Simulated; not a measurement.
# Li2CuSn, a composed functional: a self-consistent calculation at fixed positions

Program: an electronic-structure code (development build), plane waves with its own PAW datasets. The cell is a crystal's, with a point defect. It was generated, and needn't be a real material.

## Input

Lengths are in Å, energies in eV and positions fractional. Keys for the starting density, mixing and convergence are left out.

```yaml
crystal:
  lattice:
    - [-0.00109, 3.089036, 3.090702]
    - [3.085611, 0.001582, 3.08803]
    - [3.085833, 3.086586, 0.00136]
  atoms:
    - { symbol: Li, position: [0.46082, 0.54829, 0.486509] }
    - { symbol: Cu, position: [0.971522, 0.99603, 0.999127], spin: 1.0 }
    - { symbol: Sn, position: [0.717751, 0.733607, 0.716274] }
    - { symbol: Li, position: [0.255869, 0.246498, 0.252823] }
kpoints:
  mp_grid: { grid: [3, 3, 3], shift: [0, 0, 0] }
magnetization:
  spin_polarized: true
scf:
  occupations: { method: gaussian, width: 0.0237 }
hamiltonian:
  pseudopotentials: { kind: paw }
  xc:
    exchange: pbe
    correlation: pbe
    exx: { coeff: 0.438, omega: 0.272 }
basis:
  ecutwfc: 420
```

## Result

The hybrid ran on the mesh above. Its free energy and density were then corrected to a 5×5×5 mesh, by adding the change that a PBE run showed between the two meshes.

- Free energy: -13065.8073 eV per cell, -3266.4518 eV per atom (its zero depends on the PAW datasets)
- Valence electrons: 39
- k-points at the start of the run: 14
- Spin: collinear
- Total spin moment of the cell: about 0.1 μB

Electrons near each atom are the smooth valence density's integral over a sphere (radii in Å: Li 1.40, Cu 1.40, Sn 1.40). The spheres may overlap, only waves up to 11 Å⁻¹ are summed, and the values aren't ionic charges. The spin moments are the program's own, from other spheres that don't overlap.

| Atom | Electrons | Spin moment, μB |
|---|---|---|
| Li 1 | 3.04 | 0.01 |
| Cu 2 | 18.69 | 0.02 |
| Sn 3 | 12.41 | 0.03 |
| Li 4 | 2.83 | 0.00 |

Long-wave Fourier components of the smooth valence density, as the integral over the cell of the density times exp(-iG·r), in electrons:

| h k l | d, Å | Re | Im |
|---|---|---|---|
| 1 0 0 | 3.567 | 11.5 | 9.41 |
| 1 1 1 | 3.566 | 18.0 | -2.86 |
| 0 0 1 | 3.564 | 11.6 | 6.98 |
| 0 1 0 | 3.563 | 12.8 | 8.29 |
| 1 1 0 | 3.089 | 6.56 | 0.40 |
| 1 0 1 | 3.087 | 6.84 | 0.08 |
| 0 1 1 | 3.086 | 6.84 | -2.58 |
| 2 1 1 | 2.185 | 18.7 | 8.76 |
| 1 0 -1 | 2.184 | 20.8 | 2.27 |
| 1 -1 0 | 2.183 | 20.7 | 3.18 |
| 1 2 1 | 2.183 | 19.7 | 5.79 |
| 1 1 2 | 2.182 | 19.3 | 6.55 |
| 0 1 -1 | 2.182 | 21.0 | -0.93 |
| 2 1 0 | 1.863 | 11.0 | 1.10 |

This state isn't known to be the ground state. The atoms' spin moments are those before the correction to the finer mesh.
